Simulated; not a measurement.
# Ag4Br4, a composed functional: a self-consistent calculation at fixed positions

Program: an electronic-structure code (development build), plane waves with its own PAW datasets. The cell is strained, with displaced atoms. It was generated, and needn't be a real material.

## Input

Lengths are in Å, energies in eV and positions fractional. Keys for the starting density, mixing and convergence are left out.

```yaml
crystal:
  lattice:
    - [-2.918587, 2.715168, 5.837297]
    - [2.730081, -2.907198, 5.839059]
    - [2.928072, 2.914921, -0.095134]
  atoms:
    - { symbol: Ag, position: [0.242134, 0.257521, 0.005899] }
    - { symbol: Ag, position: [0.239838, 0.757191, 0.496007] }
    - { symbol: Ag, position: [0.746718, 0.250919, 0.50139] }
    - { symbol: Ag, position: [0.754694, 0.748614, 0.996915] }
    - { symbol: Br, position: [0.994551, 0.009283, 0.002991] }
    - { symbol: Br, position: [0.998661, 0.496904, 0.518993] }
    - { symbol: Br, position: [0.494317, 0.000959, 0.49472] }
    - { symbol: Br, position: [0.486947, 0.497589, 0.005662] }
kpoints:
  mp_grid: { grid: [2, 2, 3], shift: [0, 0, 0] }
magnetization:
  spin_polarized: false
scf:
  occupations: { method: fermi_dirac }
hamiltonian:
  pseudopotentials: { kind: paw }
  xc: { exchange: pbe, correlation: pbe, exx: { coeff: 0.288 } }
basis:
  ecutwfc: 420
```

## Result

The hybrid ran on the mesh above. Its free energy and density were then corrected to a 3×3×4 mesh, by adding the change that a PBE run showed between the two meshes.

- Free energy: -41519.0749 eV per cell, -5189.8844 eV per atom (its zero depends on the PAW datasets)
- Valence electrons: 104
- k-points at the start of the run: 8
- Spin: not polarised

Electrons near each atom are the smooth valence density's integral over a sphere (radii in Å: Ag 1.40, Br 1.40). The spheres may overlap, only waves up to 11 Å⁻¹ are summed, and the values aren't ionic charges.

| Atom | Electrons |
|---|---|
| Ag 1 | 17.90 |
| Ag 2 | 17.87 |
| Ag 3 | 17.87 |
| Ag 4 | 17.86 |
| Br 5 | 6.12 |
| Br 6 | 6.13 |
| Br 7 | 6.11 |
| Br 8 | 6.11 |

Long-wave Fourier components of the smooth valence density, as its integral over the cell times exp(-iG·r), in electrons:

| h k l | d, Å | Re | Im |
|---|---|---|---|
| 0 1 0 | 6.583 | -0.29 | -0.58 |
| 1 0 0 | 6.579 | 2.10 | -0.40 |
| 1 1 0 | 5.833 | -0.03 | 0.96 |
| 0 0 1 | 4.128 | 0.02 | -0.38 |
| 1 -1 0 | 3.985 | -0.01 | -0.59 |
| 1 0 -1 | 3.545 | 1.82 | -0.68 |
| 0 1 -1 | 3.533 | -1.06 | 0.35 |
| 1 2 0 | 3.496 | 0.96 | -0.64 |
| 2 1 0 | 3.494 | -0.71 | -0.47 |
| 0 1 1 | 3.463 | -1.67 | -0.62 |
| 1 0 1 | 3.451 | -0.74 | 0.47 |
| 1 1 -1 | 3.446 | -41.0 | 0.76 |
| 1 1 1 | 3.299 | -40.6 | -0.22 |
| 0 2 0 | 3.291 | -40.4 | 2.22 |

This state isn't known to be the ground state.
